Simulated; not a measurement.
# BaO, RPBE: a self-consistent calculation at fixed positions

Program: an electronic-structure code (development build), plane waves with its own PAW datasets. The cell is a known structure type with other elements put in, then strained and with its atoms displaced. It was generated, and needn't be a real material.

## Input

Lengths are in Å, energies in eV and positions fractional. Keys for the starting density, mixing and convergence are left out.

```yaml
crystal:
  lattice:
    - [-0.053612, 2.781398, 2.596717]
    - [2.721498, -0.087812, 2.630917]
    - [2.660062, 2.754161, -0.026375]
  atoms:
    - { symbol: Ba, position: [0.11304, 0.889874, 0.94864] }
    - { symbol: O, position: [0.556334, 0.541136, 0.305975] }
kpoints:
  mp_grid: { grid: [6, 6, 6], shift: [0.5, 0.0, 0.5] }
magnetization:
  spin_polarized: false
scf:
  occupations: { method: fermi_dirac }
  lower_state_search: "off"
hamiltonian:
  pseudopotentials: { kind: paw }
  xc: rpbe
basis:
  ecutwfc: 420
```

## Result

- Free energy: -6530.4188 eV per cell, -3265.2094 eV per atom (its zero depends on the PAW datasets)
- Energy extrapolated to zero smearing: -6530.4188 eV per cell
- Valence electrons: 16
- k-points at the start of the run: 108
- Spin: not polarised

Electrons near each atom are the smooth valence density's integral over a sphere (radii in Å: Ba 1.40, O 0.95). The spheres may overlap, only waves up to 11 Å⁻¹ are summed, and the values aren't ionic charges.

| Atom | Electrons |
|---|---|
| Ba 1 | 7.59 |
| O 2 | 5.68 |

Long-wave Fourier components of the smooth valence density, as its integral over the cell times exp(-iG·r), in electrons:

| h k l | d, Å | Re | Im |
|---|---|---|---|
| 0 1 0 | 3.204 | -1.63 | 3.71 |
| 1 0 0 | 3.151 | -1.59 | -0.82 |
| 0 0 1 | 3.113 | 1.90 | -3.23 |
| 1 1 1 | 3.073 | -0.38 | -1.58 |
| 1 0 1 | 2.809 | 5.74 | 2.25 |
| 0 1 1 | 2.716 | 4.00 | 5.98 |
| 1 1 0 | 2.627 | 6.07 | -2.48 |
| 1 -1 0 | 1.994 | 3.13 | -1.18 |
| 0 1 -1 | 1.940 | 0.98 | -2.59 |
| 1 1 2 | 1.913 | -0.16 | 3.12 |
| 2 1 1 | 1.898 | 3.28 | 0.43 |
| 1 2 1 | 1.890 | 2.93 | 1.45 |
| 1 0 -1 | 1.886 | 0.30 | -3.27 |
| 1 -1 1 | 1.709 | -0.84 | -2.27 |

This state isn't known to be the ground state.
